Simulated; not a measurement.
# Pr3TbSn2Al2Sr3, r2SCAN: a self-consistent calculation at fixed positions

Program: an electronic-structure code (development build), plane waves with its own PAW datasets. The cell is a stack of two films. It was generated, and needn't be a real material.

## Input

Lengths are in Å, energies in eV and positions fractional. Keys for the starting density, mixing and convergence are left out.

```yaml
crystal:
  lattice:
    - [4.852617, -0.063029, -0.119153]
    - [-0.066253, 5.044963, -0.032329]
    - [-0.384028, -0.099125, 15.442231]
  atoms:
    - { symbol: Pr, position: [0.66418, 0.239116, 0.251815] }
    - { symbol: Pr, position: [0.171327, 0.737345, 0.247683] }
    - { symbol: Pr, position: [0.148838, 0.1945, 0.083826] }
    - { symbol: Tb, position: [0.609432, 0.742737, 0.07923] }
    - { symbol: Sn, position: [0.76967, 0.005519, 0.67183] }
    - { symbol: Sn, position: [0.295006, 0.508334, 0.397696] }
    - { symbol: Al, position: [0.304868, 0.98647, 0.762967] }
    - { symbol: Al, position: [0.326278, 0.019228, 0.927299] }
    - { symbol: Sr, position: [0.783924, 0.494394, 0.843223] }
    - { symbol: Sr, position: [0.753499, 0.995213, 0.45634] }
    - { symbol: Sr, position: [0.240224, 0.488529, 0.613711] }
kpoints:
  mp_grid: { grid: [4, 4, 2], shift: [0.0, 0.5, 0.5] }
magnetization:
  spin_polarized: false
scf:
  occupations: { method: fermi_dirac }
  lower_state_search: standard
hamiltonian:
  pseudopotentials: { kind: paw }
  xc: r2scan
basis:
  ecutwfc: 500
```

## Result

- Free energy: -54618.0598 eV per cell, -4965.2782 eV per atom (its zero depends on the PAW datasets)
- Energy extrapolated to zero smearing: -54617.5310 eV per cell
- Valence electrons: 122
- k-points at the start of the run: 16
- Spin: not polarised

Electrons near each atom are the smooth valence density's integral over a sphere (radii in Å: Pr 1.40, Tb 1.40, Sn 1.40, Al 1.40, Sr 1.40). The spheres may overlap, only waves up to 11 Å⁻¹ are summed, and the values aren't ionic charges.

| Atom | Electrons |
|---|---|
| Pr 1 | 10.47 |
| Pr 2 | 10.59 |
| Pr 3 | 10.52 |
| Tb 4 | 16.82 |
| Sn 5 | 12.33 |
| Sn 6 | 12.45 |
| Al 7 | 1.98 |
| Al 8 | 2.01 |
| Sr 9 | 7.95 |
| Sr 10 | 8.00 |
| Sr 11 | 7.99 |

Long-wave Fourier components of the smooth valence density, as its integral over the cell times exp(-iG·r), in electrons:

| h k l | d, Å | Re | Im |
|---|---|---|---|
| 0 0 1 | 15.427 | 1.37 | -20.6 |
| 0 0 2 | 7.713 | -6.71 | -16.5 |
| 0 0 3 | 5.142 | 8.19 | -15.8 |
| 0 1 0 | 5.043 | -1.29 | 6.29 |
| 1 0 0 | 4.847 | -7.87 | 6.16 |
| 0 1 -1 | 4.813 | -2.07 | 0.21 |
| 0 1 1 | 4.774 | 6.42 | 11.3 |
| 1 0 -1 | 4.691 | 8.35 | -0.85 |
| 1 0 1 | 4.560 | -16.3 | 12.9 |
| 0 1 -2 | 4.248 | -5.64 | 19.9 |
| 1 0 -2 | 4.199 | -11.0 | -5.52 |
| 0 1 2 | 4.195 | 3.65 | -11.3 |
| 1 0 2 | 4.015 | 0.86 | -2.57 |
| 0 0 4 | 3.857 | -13.1 | -3.96 |

This state isn't known to be the ground state.
